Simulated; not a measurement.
# Ba2S6, a composed functional: a self-consistent calculation at fixed positions

Program: an electronic-structure code (development build), plane waves with its own PAW datasets. The cell is a known structure type with other elements put in, then strained and with its atoms displaced. It was generated, and needn't be a real material.

## Input

Lengths are in Å, energies in eV and positions fractional. Keys for the starting density, mixing and convergence are left out.

```yaml
crystal:
  lattice:
    - [7.085924, 0.18967, 0.059007]
    - [0.18967, 7.143677, 0.073673]
    - [0.034443, 0.043003, 4.159303]
  atoms:
    - { symbol: Ba, position: [0.989834, 0.993198, 0.046209] }
    - { symbol: Ba, position: [0.509576, 0.506781, 0.022728] }
    - { symbol: S, position: [0.199548, 0.688907, 0.485025] }
    - { symbol: S, position: [0.680721, 0.832186, 0.54877] }
    - { symbol: S, position: [0.798998, 0.305977, 0.502016] }
    - { symbol: S, position: [0.317482, 0.1904, 0.510705] }
    - { symbol: S, position: [0.030493, 0.482277, 0.258591] }
    - { symbol: S, position: [0.484718, 0.99099, 0.832243] }
kpoints:
  mp_grid: { grid: [3, 3, 4], shift: [0.5, 0.0, 0.5] }
magnetization:
  spin_polarized: false
scf:
  occupations: { method: fermi_dirac }
  lower_state_search: "off"
hamiltonian:
  pseudopotentials: { kind: paw }
  xc: { exchange: r2scan, correlation: pbe }
basis:
  ecutwfc: 500
```

## Result

- Free energy: -17372.3785 eV per cell, -2171.5473 eV per atom (its zero depends on the PAW datasets)
- Energy extrapolated to zero smearing: -17372.3773 eV per cell
- Valence electrons: 56
- k-points at the start of the run: 18
- Spin: not polarised

Electrons near each atom are the smooth valence density's integral over a sphere (radii in Å: Ba 1.40, S 1.32). The spheres may overlap, only waves up to 11 Å⁻¹ are summed, and the values aren't ionic charges.

| Atom | Electrons |
|---|---|
| Ba 1 | 7.32 |
| Ba 2 | 7.33 |
| S 3 | 5.31 |
| S 4 | 5.40 |
| S 5 | 5.23 |
| S 6 | 5.25 |
| S 7 | 5.22 |
| S 8 | 5.35 |

Long-wave Fourier components of the smooth valence density, as its integral over the cell times exp(-iG·r), in electrons:

| h k l | d, Å | Re | Im |
|---|---|---|---|
| 0 1 0 | 7.135 | 0.77 | -0.02 |
| 1 0 0 | 7.078 | -1.24 | -0.50 |
| 1 1 0 | 5.164 | 2.10 | 0.45 |
| 1 -1 0 | 4.897 | 0.95 | 1.66 |
| 0 0 1 | 4.158 | -3.38 | -1.66 |
| 0 1 1 | 3.624 | 0.42 | 6.96 |
| 1 0 1 | 3.610 | -2.56 | -6.65 |
| 0 2 0 | 3.567 | 6.04 | 1.50 |
| 0 1 -1 | 3.562 | 2.01 | -5.03 |
| 1 0 -1 | 3.561 | 0.06 | 7.61 |
| 2 0 0 | 3.539 | 5.05 | -0.64 |
| 1 1 1 | 3.281 | 8.21 | -3.31 |
| 1 2 0 | 3.256 | -7.69 | 0.86 |
| 2 1 0 | 3.239 | 7.28 | 2.75 |

This state isn't known to be the ground state.
